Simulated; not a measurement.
# Rh4Sn4, r2SCAN: a self-consistent calculation at fixed positions

Program: an electronic-structure code (development build), plane waves with its own PAW datasets. The cell is a known structure type with other elements put in, then strained and with its atoms displaced. It was generated, and needn't be a real material.

## Input

Lengths are in Å, energies in eV and positions fractional. Keys for the starting density, mixing and convergence are left out.

```yaml
crystal:
  lattice:
    - [6.311877, -0.041159, 0.011014]
    - [-0.039922, 6.032594, -0.007314]
    - [0.006744, -0.004617, 3.879291]
  atoms:
    - { symbol: Rh, position: [0.162885, 0.01616, 0.239986] }
    - { symbol: Rh, position: [0.806593, 0.007957, 0.748449] }
    - { symbol: Rh, position: [0.68384, 0.487541, 0.732775] }
    - { symbol: Rh, position: [0.319658, 0.51288, 0.289564] }
    - { symbol: Sn, position: [0.589731, 0.164011, 0.262305] }
    - { symbol: Sn, position: [0.38683, 0.802423, 0.762808] }
    - { symbol: Sn, position: [0.083179, 0.28249, 0.72898] }
    - { symbol: Sn, position: [0.902974, 0.680541, 0.222065] }
kpoints:
  mp_grid: { grid: [3, 3, 5], shift: [0.5, 0.5, 0.0] }
magnetization:
  spin_polarized: false
scf:
  occupations: { method: fermi_dirac, width: 0.0983 }
  lower_state_search: "off"
hamiltonian:
  pseudopotentials: { kind: paw }
  xc: r2scan
basis:
  ecutwfc: 500
```

## Result

- Free energy: -49818.5210 eV per cell, -6227.3151 eV per atom (its zero depends on the PAW datasets)
- Energy extrapolated to zero smearing: -49818.4453 eV per cell
- Valence electrons: 124
- k-points at the start of the run: 23
- Spin: not polarised

Electrons near each atom are the smooth valence density's integral over a sphere (radii in Å: Rh 1.40, Sn 1.40). The spheres may overlap, only waves up to 11 Å⁻¹ are summed, and the values aren't ionic charges.

| Atom | Electrons |
|---|---|
| Rh 1 | 16.48 |
| Rh 2 | 16.54 |
| Rh 3 | 16.34 |
| Rh 4 | 16.35 |
| Sn 5 | 12.42 |
| Sn 6 | 12.39 |
| Sn 7 | 12.55 |
| Sn 8 | 12.37 |

Long-wave Fourier components of the smooth valence density, as the integral over the cell of the density times exp(-iG·r), in electrons:

| h k l | d, Å | Re | Im |
|---|---|---|---|
| 1 0 0 | 6.311 | 1.64 | 0.88 |
| 0 1 0 | 6.032 | 2.52 | -2.07 |
| 1 -1 0 | 4.390 | 8.19 | 2.27 |
| 1 1 0 | 4.332 | 12.4 | -1.78 |
| 0 0 1 | 3.879 | -3.43 | 0.41 |
| 1 0 1 | 3.310 | -19.4 | 0.71 |
| 1 0 -1 | 3.300 | 24.1 | 2.01 |
| 0 1 -1 | 3.266 | 2.39 | 3.55 |
| 0 1 1 | 3.259 | 5.97 | 3.52 |
| 2 0 0 | 3.156 | -16.4 | -0.97 |
| 0 2 0 | 3.016 | 19.6 | -8.67 |
| 1 -1 1 | 2.913 | -22.7 | -5.69 |
| 1 -1 -1 | 2.901 | 20.6 | -1.84 |
| 1 1 1 | 2.891 | 21.9 | 2.10 |

This state isn't known to be the ground state.
